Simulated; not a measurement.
# Sn4Sb4, LDA: a self-consistent calculation at fixed positions

Program: an electronic-structure code (development build), plane waves with its own PAW datasets. The cell is strained, with displaced atoms. It was generated, and needn't be a real material.

## Input

Lengths are in Å, energies in eV and positions fractional. Keys for the starting density, mixing and convergence are left out.

```yaml
crystal:
  lattice:
    - [6.113021, -0.00355, 0.065196]
    - [0.062602, 6.205559, -0.070509]
    - [0.131302, -0.004822, 6.162632]
  atoms:
    - { symbol: Sn, position: [0.025581, 0.065837, 0.968764] }
    - { symbol: Sn, position: [0.490732, 0.451186, 0.985504] }
    - { symbol: Sn, position: [0.978452, 0.498382, 0.503892] }
    - { symbol: Sn, position: [0.529307, 0.014002, 0.489241] }
    - { symbol: Sb, position: [0.500387, 0.502081, 0.535113] }
    - { symbol: Sb, position: [0.049119, 0.024785, 0.473477] }
    - { symbol: Sb, position: [0.470071, 0.995245, 0.95951] }
    - { symbol: Sb, position: [0.955499, 0.552643, 0.999051] }
kpoints:
  mp_grid: { grid: [3, 3, 3], shift: [0.5, 0.5, 0.0] }
magnetization:
  spin_polarized: false
scf:
  occupations: { method: cold, width: 0.0486 }
  lower_state_search: "off"
hamiltonian:
  pseudopotentials: { kind: paw }
  xc: lda
basis:
  ecutwfc: 420
```

## Result

- Free energy: -48860.9233 eV per cell, -6107.6154 eV per atom (its zero depends on the PAW datasets)
- Energy extrapolated to zero smearing: -48860.9239 eV per cell
- Valence electrons: 116
- k-points at the start of the run: 14
- Spin: not polarised

Electrons near each atom are the smooth valence density's integral over a sphere (radii in Å: Sn 1.40, Sb 1.40). The spheres may overlap, only waves up to 11 Å⁻¹ are summed, and the values aren't ionic charges.

| Atom | Electrons |
|---|---|
| Sn 1 | 12.21 |
| Sn 2 | 12.24 |
| Sn 3 | 12.18 |
| Sn 4 | 12.18 |
| Sb 5 | 13.12 |
| Sb 6 | 13.08 |
| Sb 7 | 13.15 |
| Sb 8 | 13.06 |

Long-wave Fourier components of the smooth valence density, as its integral over the cell times exp(-iG·r), in electrons:

| h k l | d, Å | Re | Im |
|---|---|---|---|
| 0 1 0 | 6.205 | 0.03 | -6.87 |
| 0 0 1 | 6.160 | -0.16 | 6.91 |
| 1 0 0 | 6.110 | -0.95 | -1.54 |
| 1 0 1 | 4.409 | 0.55 | -6.14 |
| 0 1 -1 | 4.399 | -0.82 | 0.89 |
| 1 1 0 | 4.375 | -2.77 | -7.78 |
| 0 1 1 | 4.345 | 0.42 | -2.19 |
| 1 -1 0 | 4.333 | 1.54 | -10.1 |
| 1 0 -1 | 4.270 | -0.26 | 3.82 |
| 1 -1 1 | 3.597 | -1.40 | -4.70 |
| 1 1 1 | 3.591 | -3.30 | 1.09 |
| 1 1 -1 | 3.543 | -4.66 | -0.63 |
| 1 -1 -1 | 3.493 | -1.42 | -6.49 |
| 0 2 0 | 3.103 | 63.1 | -10.7 |

This state isn't known to be the ground state.
